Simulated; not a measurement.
# Br2, r2SCAN: a self-consistent calculation at fixed positions

Program: an electronic-structure code (development build), plane waves with its own PAW datasets. The cell is a known structure type with other elements put in, at an estimated volume. It was generated, and needn't be a real material.

## Input

Lengths are in Å, energies in eV and positions fractional. Keys for the starting density, mixing and convergence are left out.

```yaml
crystal:
  lattice:
    - [1.793744, 3.106852, 0.0]
    - [-1.793744, 3.106852, 0.0]
    - [0.0, 0.0, 5.61515]
  atoms:
    - { symbol: Br, position: [0.33333, 0.33334, 0.25] }
    - { symbol: Br, position: [0.66666, 0.66667, 0.75] }
kpoints:
  mp_grid: { grid: [6, 6, 3], shift: [0.0, 0.0, 0.5] }
magnetization:
  spin_polarized: false
scf:
  occupations: { method: fermi_dirac }
  lower_state_search: "off"
hamiltonian:
  pseudopotentials: { kind: paw }
  xc: r2scan
basis:
  ecutwfc: 500
```

## Result

- Free energy: -5584.2181 eV per cell, -2792.1090 eV per atom (its zero depends on the PAW datasets)
- Energy extrapolated to zero smearing: -5584.1355 eV per cell
- Valence electrons: 14
- k-points at the start of the run: 14
- Spin: not polarised

Electrons near each atom are the smooth valence density's integral over a sphere (radii in Å: Br 1.40). The spheres may overlap, only waves up to 11 Å⁻¹ are summed, and the values aren't ionic charges.

| Atom | Electrons |
|---|---|
| Br 1 | 5.73 |
| Br 2 | 5.73 |

Long-wave Fourier components of the smooth valence density, as its integral over the cell times exp(-iG·r), in electrons:

| h k l | d, Å | Re | Im |
|---|---|---|---|
| 1 1 0 | 3.107 | -2.93 | 0.00 |
| 0 1 0 | 3.107 | -2.93 | 0.00 |
| 1 0 0 | 3.107 | -2.93 | 0.00 |
| 0 0 2 | 2.808 | -4.86 | 0.00 |
| 1 1 1 | 2.719 | 3.88 | 0.00 |
| 1 1 -1 | 2.719 | -3.88 | 0.00 |
| 0 1 1 | 2.719 | -3.88 | 0.00 |
| 0 1 -1 | 2.719 | 3.88 | 0.00 |
| 1 0 1 | 2.719 | -3.88 | 0.00 |
| 1 0 -1 | 2.719 | 3.88 | 0.00 |
| 1 1 2 | 2.083 | 0.94 | 0.00 |
| 1 1 -2 | 2.083 | 0.94 | 0.00 |
| 0 1 2 | 2.083 | 0.94 | 0.00 |
| 0 1 -2 | 2.083 | 0.94 | 0.00 |

This state isn't known to be the ground state.
